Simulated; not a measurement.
# Ba2F2Zn2Sb2, a composed functional: a self-consistent calculation at fixed positions

Program: an electronic-structure code (development build), plane waves with its own PAW datasets. The cell is strained, with displaced atoms. It was generated, and needn't be a real material.

## Input

Lengths are in Å, energies in eV and positions fractional. Keys for the starting density, mixing and convergence are left out.

```yaml
crystal:
  lattice:
    - [4.439224, 0.028701, 0.057386]
    - [0.028701, 4.442861, -0.042397]
    - [0.126438, -0.093412, 9.851543]
  atoms:
    - { symbol: Ba, position: [0.708865, 0.779117, 0.366458] }
    - { symbol: Ba, position: [0.242886, 0.276853, 0.646435] }
    - { symbol: F, position: [0.244588, 0.761115, 0.478738] }
    - { symbol: F, position: [0.804018, 0.261232, 0.479409] }
    - { symbol: Zn, position: [0.237376, 0.706661, 0.990609] }
    - { symbol: Zn, position: [0.748487, 0.230252, 0.016729] }
    - { symbol: Sb, position: [0.194989, 0.284948, 0.156452] }
    - { symbol: Sb, position: [0.825341, 0.768719, 0.836375] }
kpoints:
  mp_grid: { grid: [3, 3, 1], shift: [0, 0, 0] }
magnetization:
  spin_polarized: false
scf:
  occupations: { method: fermi_dirac }
hamiltonian:
  pseudopotentials: { kind: paw }
  xc:
    exchange: hjs_pbesol
    correlation: pbesol
    exx: { coeff: 0.268, omega: 0.292 }
basis:
  ecutwfc: 420
```

## Result

The hybrid ran on the mesh above. Its free energy and density were then corrected to a 4×4×2 mesh, by adding the change that a PBEsol run showed between the two meshes.

- Free energy: -32853.4921 eV per cell, -4106.6865 eV per atom (its zero depends on the PAW datasets)
- Valence electrons: 88
- k-points at the start of the run: 5
- Spin: not polarised

Electrons near each atom are the smooth valence density's integral over a sphere (radii in Å: Ba 1.40, F 0.96, Zn 1.40, Sb 1.40). The spheres may overlap, only waves up to 11 Å⁻¹ are summed, and the values aren't ionic charges.

| Atom | Electrons |
|---|---|
| Ba 1 | 7.42 |
| Ba 2 | 7.34 |
| F 3 | 6.76 |
| F 4 | 6.75 |
| Zn 5 | 11.32 |
| Zn 6 | 11.26 |
| Sb 7 | 13.33 |
| Sb 8 | 13.31 |

Long-wave Fourier components of the smooth valence density, as its integral over the cell times exp(-iG·r), in electrons:

| h k l | d, Å | Re | Im |
|---|---|---|---|
| 0 0 1 | 9.848 | 13.3 | -1.55 |
| 0 0 2 | 4.924 | 20.0 | 2.25 |
| 0 1 0 | 4.442 | -2.55 | -0.06 |
| 1 0 0 | 4.438 | 11.1 | -1.07 |
| 1 0 1 | 4.086 | -3.83 | 1.59 |
| 0 1 -1 | 4.079 | 9.78 | -2.34 |
| 0 1 1 | 4.020 | -14.1 | 0.53 |
| 1 0 -1 | 4.007 | 11.4 | -2.74 |
| 1 0 2 | 3.340 | -21.5 | 0.04 |
| 0 1 -2 | 3.330 | 27.1 | -4.22 |
| 0 0 3 | 3.283 | -5.61 | -7.84 |
| 0 1 2 | 3.267 | -28.4 | 3.37 |
| 1 0 -2 | 3.255 | 19.8 | -0.62 |
| 1 1 0 | 3.161 | 3.23 | 5.91 |

This state isn't known to be the ground state.
